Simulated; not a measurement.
# Ru2AlNb, PBE: a self-consistent calculation at fixed positions

Program: an electronic-structure code (development build), plane waves with its own PAW datasets. The cell is strained, with displaced atoms. It was generated, and needn't be a real material.

## Input

Lengths are in Å, energies in eV and positions fractional. Keys for the starting density, mixing and convergence are left out.

```yaml
crystal:
  lattice:
    - [0.031527, 3.082746, 2.95682]
    - [3.138012, -0.12845, 3.116797]
    - [3.050438, 3.155149, -0.040876]
  atoms:
    - { symbol: Ru, position: [0.264337, 0.232148, 0.218617] }
    - { symbol: Ru, position: [0.760299, 0.732946, 0.751743] }
    - { symbol: Al, position: [0.013578, 0.001808, 0.007032] }
    - { symbol: Nb, position: [0.5149, 0.499892, 0.484712] }
kpoints:
  mp_grid: { grid: [5, 5, 5], shift: [0.0, 0.5, 0.0] }
magnetization:
  spin_polarized: false
scf:
  occupations: { method: fermi_dirac }
  lower_state_search: "off"
hamiltonian:
  pseudopotentials: { kind: paw }
  xc: pbe
basis:
  ecutwfc: 420
```

## Result

- Free energy: -16849.3964 eV per cell, -4212.3491 eV per atom (its zero depends on the PAW datasets)
- Energy extrapolated to zero smearing: -16849.3890 eV per cell
- Valence electrons: 48
- k-points at the start of the run: 63
- Spin: not polarised

Electrons near each atom are the smooth valence density's integral over a sphere (radii in Å: Ru 1.40, Al 1.40, Nb 1.40). The spheres may overlap, only waves up to 11 Å⁻¹ are summed, and the values aren't ionic charges.

| Atom | Electrons |
|---|---|
| Ru 1 | 15.36 |
| Ru 2 | 15.34 |
| Al 3 | 2.51 |
| Nb 4 | 11.52 |

Long-wave Fourier components of the smooth valence density, as the integral over the cell of the density times exp(-iG·r), in electrons:

| h k l | d, Å | Re | Im |
|---|---|---|---|
| 0 1 0 | 3.729 | -7.20 | -0.01 |
| 0 0 1 | 3.590 | -4.72 | -0.61 |
| 1 1 1 | 3.533 | -9.11 | -0.42 |
| 1 0 0 | 3.481 | -7.20 | 0.68 |
| 1 0 1 | 3.178 | -12.5 | -0.41 |
| 0 1 1 | 3.076 | -11.8 | -3.37 |
| 1 1 0 | 3.051 | -12.2 | -1.36 |
| 0 1 -1 | 2.275 | 18.5 | -0.21 |
| 1 -1 0 | 2.228 | 17.8 | -2.95 |
| 1 2 1 | 2.209 | 17.4 | 3.14 |
| 1 1 2 | 2.193 | 17.0 | 3.26 |
| 2 1 1 | 2.134 | 16.7 | 0.25 |
| 1 0 -1 | 2.126 | 16.3 | -2.90 |
| 1 -1 1 | 1.955 | -2.64 | -0.08 |

This state isn't known to be the ground state.
